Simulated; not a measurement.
# Ba2CaOsO6, PBEsol: a self-consistent calculation at fixed positions

Program: an electronic-structure code (development build), plane waves with its own PAW datasets. The cell is strained, with displaced atoms. It was generated, and needn't be a real material.

## Input

Lengths are in Å, energies in eV and positions fractional. Keys for the starting density, mixing and convergence are left out.

```yaml
crystal:
  lattice:
    - [0.001057, 4.287256, 4.230473]
    - [4.293551, -0.016214, 4.247744]
    - [4.274574, 4.285549, 0.002764]
  atoms:
    - { symbol: Ba, position: [0.250912, 0.270756, 0.250535] }
    - { symbol: Ba, position: [0.772409, 0.705117, 0.756521] }
    - { symbol: Ca, position: [0.49008, 0.527179, 0.490166] }
    - { symbol: Os, position: [0.976839, 0.031159, 0.998334] }
    - { symbol: O, position: [0.762853, 0.248471, 0.232895] }
    - { symbol: O, position: [0.234079, 0.746629, 0.25043] }
    - { symbol: O, position: [0.217434, 0.756368, 0.79405] }
    - { symbol: O, position: [0.782386, 0.229697, 0.77874] }
    - { symbol: O, position: [0.217793, 0.245292, 0.749907] }
    - { symbol: O, position: [0.743, 0.762962, 0.249343] }
kpoints:
  mp_grid: { grid: [4, 4, 4], shift: [0.5, 0.0, 0.5] }
magnetization:
  spin_polarized: false
scf:
  occupations: { method: fermi_dirac }
  lower_state_search: "off"
hamiltonian:
  pseudopotentials: { kind: paw }
  xc: pbesol
basis:
  ecutwfc: 420
```

## Result

- Free energy: -28141.8568 eV per cell, -2814.1857 eV per atom (its zero depends on the PAW datasets)
- Energy extrapolated to zero smearing: -28141.7334 eV per cell
- Valence electrons: 82
- k-points at the start of the run: 32
- Spin: not polarised

Electrons near each atom are the smooth valence density's integral over a sphere (radii in Å: Ba 1.40, Ca 1.40, Os 1.40, O 0.95). The spheres may overlap, only waves up to 11 Å⁻¹ are summed, and the values aren't ionic charges.

| Atom | Electrons |
|---|---|
| Ba 1 | 7.33 |
| Ba 2 | 7.35 |
| Ca 3 | 8.92 |
| Os 4 | 15.45 |
| O 5 | 5.63 |
| O 6 | 5.58 |
| O 7 | 5.58 |
| O 8 | 5.74 |
| O 9 | 5.64 |
| O 10 | 5.60 |

Long-wave Fourier components of the smooth valence density, as its integral over the cell times exp(-iG·r), in electrons:

| h k l | d, Å | Re | Im |
|---|---|---|---|
| 0 1 0 | 4.953 | 3.39 | -1.03 |
| 1 1 1 | 4.928 | 10.5 | -0.22 |
| 1 0 0 | 4.926 | 9.49 | 1.25 |
| 0 0 1 | 4.923 | 8.00 | -0.75 |
| 1 0 1 | 4.295 | 18.4 | 6.33 |
| 0 1 1 | 4.284 | 18.4 | -2.92 |
| 1 1 0 | 4.238 | 18.1 | -1.67 |
| 1 -1 0 | 3.039 | 11.9 | 5.10 |
| 1 1 2 | 3.026 | 13.2 | 2.92 |
| 0 1 -1 | 3.022 | 12.0 | -3.09 |
| 1 2 1 | 3.020 | 11.8 | -3.06 |
| 2 1 1 | 3.011 | 13.2 | -0.33 |
| 1 0 -1 | 3.006 | 12.9 | -1.14 |
| 1 -1 1 | 2.592 | 1.04 | 1.45 |

This state isn't known to be the ground state.
